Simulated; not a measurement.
# AgAsSe2, r2SCAN with spin-orbit coupling: a self-consistent calculation at fixed positions

Program: an electronic-structure code (development build), plane waves with its own PAW datasets. The cell is strained, with displaced atoms. It was generated, and needn't be a real material.

## Input

Lengths are in Å, energies in eV and positions fractional. Keys for the starting density, mixing and convergence are left out.

```yaml
crystal:
  lattice:
    - [3.821462, -0.119035, -0.006449]
    - [-2.013818, 3.370252, -0.009516]
    - [-1.956281, 1.13757, 6.495913]
  atoms:
    - { symbol: Ag, position: [0.499177, 0.474538, 0.513434] }
    - { symbol: As, position: [0.992533, 0.003717, 0.005123] }
    - { symbol: Se, position: [0.255022, 0.735204, 0.78134] }
    - { symbol: Se, position: [0.727085, 0.259297, 0.21118] }
kpoints:
  mp_grid: { grid: [6, 6, 3], shift: [0.0, 0.0, 0.5] }
magnetization:
  noncollinear: true
  spin_orbit: true
scf:
  occupations: { method: fermi_dirac }
hamiltonian:
  pseudopotentials: { kind: paw_fr }
  xc: r2scan
basis:
  ecutwfc: 500
```

## Result

- Free energy: -23407.4935 eV per cell, -5851.8734 eV per atom (its zero depends on the PAW datasets)
- Energy extrapolated to zero smearing: -23407.4822 eV per cell
- Valence electrons: 66
- k-points at the start of the run: 56
- Spin: spinor wavefunctions, with every site's spin moment under 0.01 μB

Electrons near each atom are the smooth valence density's integral over a sphere (radii in Å: Ag 1.40, As 1.40, Se 1.40). The spheres may overlap, only waves up to 11 Å⁻¹ are summed, and the values aren't ionic charges.

| Atom | Electrons |
|---|---|
| Ag 1 | 17.91 |
| As 2 | 13.97 |
| Se 3 | 15.11 |
| Se 4 | 15.10 |

Long-wave Fourier components of the smooth valence density, as the integral over the cell of the density times exp(-iG·r), in electrons:

| h k l | d, Å | Re | Im |
|---|---|---|---|
| 0 0 1 | 6.497 | 2.65 | 1.19 |
| 1 -1 -1 | 3.347 | -4.29 | 2.01 |
| 0 1 0 | 3.264 | -4.46 | -2.40 |
| 0 0 2 | 3.248 | 2.94 | -3.88 |
| 1 -1 0 | 3.209 | 1.05 | -2.19 |
| 1 0 0 | 3.173 | -4.81 | 0.31 |
| 0 1 1 | 3.123 | 1.09 | -0.48 |
| 1 0 -1 | 3.063 | 1.00 | 1.23 |
| 1 -1 -2 | 2.786 | 41.3 | 1.27 |
| 0 1 -1 | 2.746 | 40.5 | 2.84 |
| 1 0 1 | 2.677 | 39.9 | 0.74 |
| 1 -1 1 | 2.562 | -9.18 | 2.54 |
| 0 1 2 | 2.511 | -9.01 | -1.11 |
| 1 0 -2 | 2.491 | -8.61 | -0.98 |

This state isn't known to be the ground state.
